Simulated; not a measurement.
# SrMg, PBE: a self-consistent calculation at fixed positions

Program: an electronic-structure code (development build), plane waves with its own PAW datasets. The system is an isolated atom, molecule or cluster in a periodic box.

## Input

Lengths are in Å, energies in eV and positions fractional. Keys for the starting density, mixing and convergence are left out.

```yaml
crystal:
  lattice:
    - [11.039391, 0.0, 0.0]
    - [0.0, 9.855763, 0.0]
    - [0.0, 0.0, 9.140039]
  atoms:
    - { symbol: Sr, position: [0.453764, 0.231003, 0.67999] }
    - { symbol: Mg, position: [0.658367, 0.343063, 0.270178] }
kpoints:
  mp_grid: { grid: [1, 1, 1], shift: [0.0, 0.0, 0.0] }
magnetization:
  spin_polarized: false
scf:
  occupations: { method: fermi_dirac }
  lower_state_search: "off"
hamiltonian:
  pseudopotentials: { kind: paw }
  xc: pbe
basis:
  ecutwfc: 420
```

## Result

- Free energy: -5464.9639 eV per cell, -2732.4819 eV per atom (its zero depends on the PAW datasets)
- Energy extrapolated to zero smearing: -5464.9619 eV per cell
- Valence electrons: 20
- k-points at the start of the run: 1
- Spin: not polarised

Electrons near each atom are the smooth valence density's integral over a sphere (radii in Å: Sr 1.40, Mg 1.40). The spheres may overlap, only waves up to 11 Å⁻¹ are summed, and the values aren't ionic charges.

| Atom | Electrons |
|---|---|
| Sr 1 | 7.87 |
| Mg 2 | 8.71 |

Long-wave Fourier components of the smooth valence density, as its integral over the cell times exp(-iG·r), in electrons:

| h k l | d, Å | Re | Im |
|---|---|---|---|
| 1 0 0 | 11.039 | -14.0 | 5.40 |
| 0 1 0 | 9.856 | -4.17 | -16.8 |
| 0 0 1 | 9.140 | -4.97 | -1.42 |
| 1 1 0 | 7.352 | 5.84 | 7.46 |
| 1 -1 0 | 7.352 | -2.26 | -16.5 |
| 1 0 1 | 7.040 | 13.7 | -2.12 |
| 1 0 -1 | 7.040 | -5.73 | 2.16 |
| 0 1 1 | 6.702 | -0.09 | 10.2 |
| 0 1 -1 | 6.702 | 0.55 | -1.46 |
| 1 1 1 | 5.729 | -6.14 | -14.3 |
| 1 1 -1 | 5.729 | 6.41 | 8.44 |
| 1 -1 1 | 5.729 | -1.43 | 8.80 |
| 1 -1 -1 | 5.729 | 1.23 | -0.45 |
| 2 0 0 | 5.520 | 2.59 | -3.87 |

This state isn't known to be the ground state.
